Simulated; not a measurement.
# Os2Si2La, a composed functional: a self-consistent calculation at fixed positions

Program: an electronic-structure code (development build), plane waves with its own PAW datasets. The cell is a slab in vacuum. It was generated, and needn't be a real material.

## Input

Lengths are in Å, energies in eV and positions fractional. Keys for the starting density, mixing and convergence are left out.

```yaml
crystal:
  lattice:
    - [4.219359, 0.0, 0.0]
    - [2.062105, 5.440762, 0.0]
    - [0.0, 0.0, 19.97982368]
  atoms:
    - { symbol: Os, position: [0.096149, 0.71029, 0.52102634], spin: 2.0 }
    - { symbol: Os, position: [0.743839, 0.547395, 0.42542918], spin: 2.0 }
    - { symbol: Si, position: [0.39229, 0.306368, 0.44801509] }
    - { symbol: Si, position: [0.52462, 0.911898, 0.50422392] }
    - { symbol: La, position: [0.875142, 0.297273, 0.57457082] }
kpoints:
  mp_grid: { grid: [5, 4, 1], shift: [0.0, 0.5, 0.0] }
magnetization:
  spin_polarized: true
scf:
  occupations: { method: cold, width: 0.0144 }
hamiltonian:
  pseudopotentials: { kind: paw }
  xc: { exchange: b88, correlation: pbe }
efield:
  axis: 3
  dipole_correction: true
  amplitude: 0.281
basis:
  ecutwfc: 420
```

## Result

- Free energy: -30394.5228 eV per cell, -6078.9046 eV per atom (its zero depends on the PAW datasets)
- Energy extrapolated to zero smearing: -30394.5228 eV per cell
- Valence electrons: 51
- k-points at the start of the run: 10
- Spin: collinear
- Total spin moment of the cell: about 1.0 μB

Electrons near each atom are the smooth valence density's integral over a sphere (radii in Å: Os 1.40, Si 1.40, La 1.40). The spheres may overlap, only waves up to 11 Å⁻¹ are summed, and the values aren't ionic charges. The spin moments are the program's own, from other spheres that don't overlap.

| Atom | Electrons | Spin moment, μB |
|---|---|---|
| Os 1 | 14.81 | 0.13 |
| Os 2 | 14.63 | 0.39 |
| Si 3 | 3.37 | 0.00 |
| Si 4 | 3.69 | 0.00 |
| La 5 | 8.18 | 0.03 |

Long-wave Fourier components of the smooth valence density, as its integral over the cell times exp(-iG·r), in electrons:

| h k l | d, Å | Re | Im |
|---|---|---|---|
| 0 0 1 | 19.980 | -46.9 | -1.48 |
| 0 0 2 | 9.990 | 36.0 | 2.35 |
| 0 0 3 | 6.660 | -21.9 | -2.16 |
| 0 1 0 | 5.441 | -16.8 | 8.57 |
| 0 1 1 | 5.250 | 17.2 | -4.27 |
| 0 1 -1 | 5.250 | 12.8 | -13.4 |
| 0 0 4 | 4.995 | 8.49 | 0.78 |
| 0 1 2 | 4.778 | -13.5 | 1.66 |
| 0 1 -2 | 4.778 | -6.66 | 17.3 |
| 0 1 3 | 4.213 | 6.67 | -1.11 |
| 0 1 -3 | 4.213 | 0.62 | -19.0 |
| 0 0 5 | 3.996 | 1.26 | 1.53 |
| 1 0 0 | 3.946 | 9.83 | 8.01 |
| 1 1 0 | 3.922 | 1.45 | -4.21 |

This state isn't known to be the ground state.
